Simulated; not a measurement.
# Br3NLi6, r2SCAN: a self-consistent calculation at fixed positions

Program: an electronic-structure code (development build), plane waves with its own PAW datasets. The cell matches entry 4004099 of the Crystallography Open Database, at 0.983 times its volume per atom.

## Input

Lengths are in Å, energies in eV and positions fractional. Keys for the starting density, mixing and convergence are left out.

```yaml
crystal:
  lattice:
    - [0.0, 4.43717423, 4.43717423]
    - [4.43717423, 0.0, 4.43717423]
    - [4.43717423, 4.43717423, 0.0]
  atoms:
    - { symbol: Br, position: [0.0, 0.0, 0.0] }
    - { symbol: Br, position: [0.75, 0.75, 0.75] }
    - { symbol: Br, position: [0.25, 0.25, 0.25] }
    - { symbol: "N", position: [0.5, 0.5, 0.5] }
    - { symbol: Li, position: [0.3176, 0.6824, 0.3176] }
    - { symbol: Li, position: [0.3176, 0.6824, 0.6824] }
    - { symbol: Li, position: [0.6824, 0.3176, 0.6824] }
    - { symbol: Li, position: [0.6824, 0.3176, 0.3176] }
    - { symbol: Li, position: [0.3176, 0.3176, 0.6824] }
    - { symbol: Li, position: [0.6824, 0.6824, 0.3176] }
kpoints:
  mp_grid: { grid: [4, 4, 4], shift: [0.0, 0.0, 0.0] }
magnetization:
  spin_polarized: false
scf:
  occupations: { method: fermi_dirac }
  lower_state_search: "off"
hamiltonian:
  pseudopotentials: { kind: paw }
  xc: r2scan
basis:
  ecutwfc: 500
```

## Result

- Free energy: -10003.0635 eV per cell, -1000.3063 eV per atom (its zero depends on the PAW datasets)
- Energy extrapolated to zero smearing: -10003.0635 eV per cell
- Valence electrons: 44
- k-points at the start of the run: 8
- Spin: not polarised

Electrons near each atom are the smooth valence density's integral over a sphere (radii in Å: Br 1.40, N 1.02, Li 1.40). The spheres may overlap, only waves up to 11 Å⁻¹ are summed, and the values aren't ionic charges.

| Atom | Electrons |
|---|---|
| Br 1 | 6.13 |
| Br 2 | 6.09 |
| Br 3 | 6.09 |
| N 4 | 5.35 |
| Li 5 | 3.80 |
| Li 6 | 3.80 |
| Li 7 | 3.80 |
| Li 8 | 3.80 |
| Li 9 | 3.80 |
| Li 10 | 3.80 |

Long-wave Fourier components of the smooth valence density, as its integral over the cell times exp(-iG·r), in electrons:

| h k l | d, Å | Re | Im |
|---|---|---|---|
| 0 0 1 | 5.124 | -5.45 | 0.00 |
| 0 1 0 | 5.124 | -5.45 | 0.00 |
| 1 0 0 | 5.124 | -5.45 | 0.00 |
| 1 1 1 | 5.124 | -5.45 | 0.00 |
| 0 1 1 | 4.437 | 5.94 | 0.00 |
| 1 0 1 | 4.437 | 5.94 | 0.00 |
| 1 1 0 | 4.437 | 5.94 | 0.00 |
| 0 1 -1 | 3.138 | 12.3 | 0.00 |
| 1 0 -1 | 3.138 | 12.3 | 0.00 |
| 1 1 2 | 3.138 | 12.3 | 0.00 |
| 1 2 1 | 3.138 | 12.3 | 0.00 |
| 1 -1 0 | 3.138 | 12.3 | 0.00 |
| 2 1 1 | 3.138 | 12.3 | 0.00 |
| 0 1 2 | 2.676 | -0.76 | 0.00 |

This state isn't known to be the ground state.
